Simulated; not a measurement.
# Sr2Tl2, r2SCAN: a self-consistent calculation at fixed positions

Program: an electronic-structure code (development build), plane waves with its own PAW datasets. The cell is strained, with displaced atoms. It was generated, and needn't be a real material.

## Input

Lengths are in Å, energies in eV and positions fractional. Keys for the starting density, mixing and convergence are left out.

```yaml
crystal:
  lattice:
    - [8.364156, 0.040085, -0.087691]
    - [0.020042, 4.064471, -0.013366]
    - [-0.043846, -0.013366, 4.1155]
  atoms:
    - { symbol: Sr, position: [0.967382, 0.04516, 0.031289] }
    - { symbol: Sr, position: [0.504364, 0.932871, 0.018749] }
    - { symbol: Tl, position: [0.254239, 0.513398, 0.532563] }
    - { symbol: Tl, position: [0.754575, 0.516863, 0.521195] }
kpoints:
  mp_grid: { grid: [2, 5, 5], shift: [0.0, 0.5, 0.5] }
magnetization:
  spin_polarized: false
scf:
  occupations: { method: fermi_dirac }
  lower_state_search: "off"
hamiltonian:
  pseudopotentials: { kind: paw }
  xc: r2scan
basis:
  ecutwfc: 500
```

## Result

- Free energy: -30029.1573 eV per cell, -7507.2893 eV per atom (its zero depends on the PAW datasets)
- Energy extrapolated to zero smearing: -30029.0968 eV per cell
- Valence electrons: 46
- k-points at the start of the run: 26
- Spin: not polarised

Electrons near each atom are the smooth valence density's integral over a sphere (radii in Å: Sr 1.40, Tl 1.40). The spheres may overlap, only waves up to 11 Å⁻¹ are summed, and the values aren't ionic charges.

| Atom | Electrons |
|---|---|
| Sr 1 | 8.01 |
| Sr 2 | 8.00 |
| Tl 3 | 11.28 |
| Tl 4 | 11.36 |

Long-wave Fourier components of the smooth valence density, as its integral over the cell times exp(-iG·r), in electrons:

| h k l | d, Å | Re | Im |
|---|---|---|---|
| 1 0 0 | 8.363 | -0.15 | 2.04 |
| 2 0 0 | 4.181 | -6.47 | 3.19 |
| 0 0 1 | 4.115 | -5.75 | 1.13 |
| 0 1 0 | 4.064 | -6.54 | 2.52 |
| 1 0 -1 | 3.723 | -1.04 | 1.61 |
| 1 1 0 | 3.669 | 0.22 | -2.62 |
| 1 0 1 | 3.662 | 0.63 | 0.73 |
| 1 -1 0 | 3.642 | 0.06 | 5.07 |
| 2 0 -1 | 2.964 | 21.7 | 4.38 |
| 2 1 0 | 2.929 | 21.8 | 0.12 |
| 2 0 1 | 2.902 | 21.5 | -2.78 |
| 0 1 -1 | 2.901 | 21.4 | 2.86 |
| 2 -1 0 | 2.900 | 20.5 | 1.32 |
| 0 1 1 | 2.882 | 20.7 | -4.14 |

This state isn't known to be the ground state.
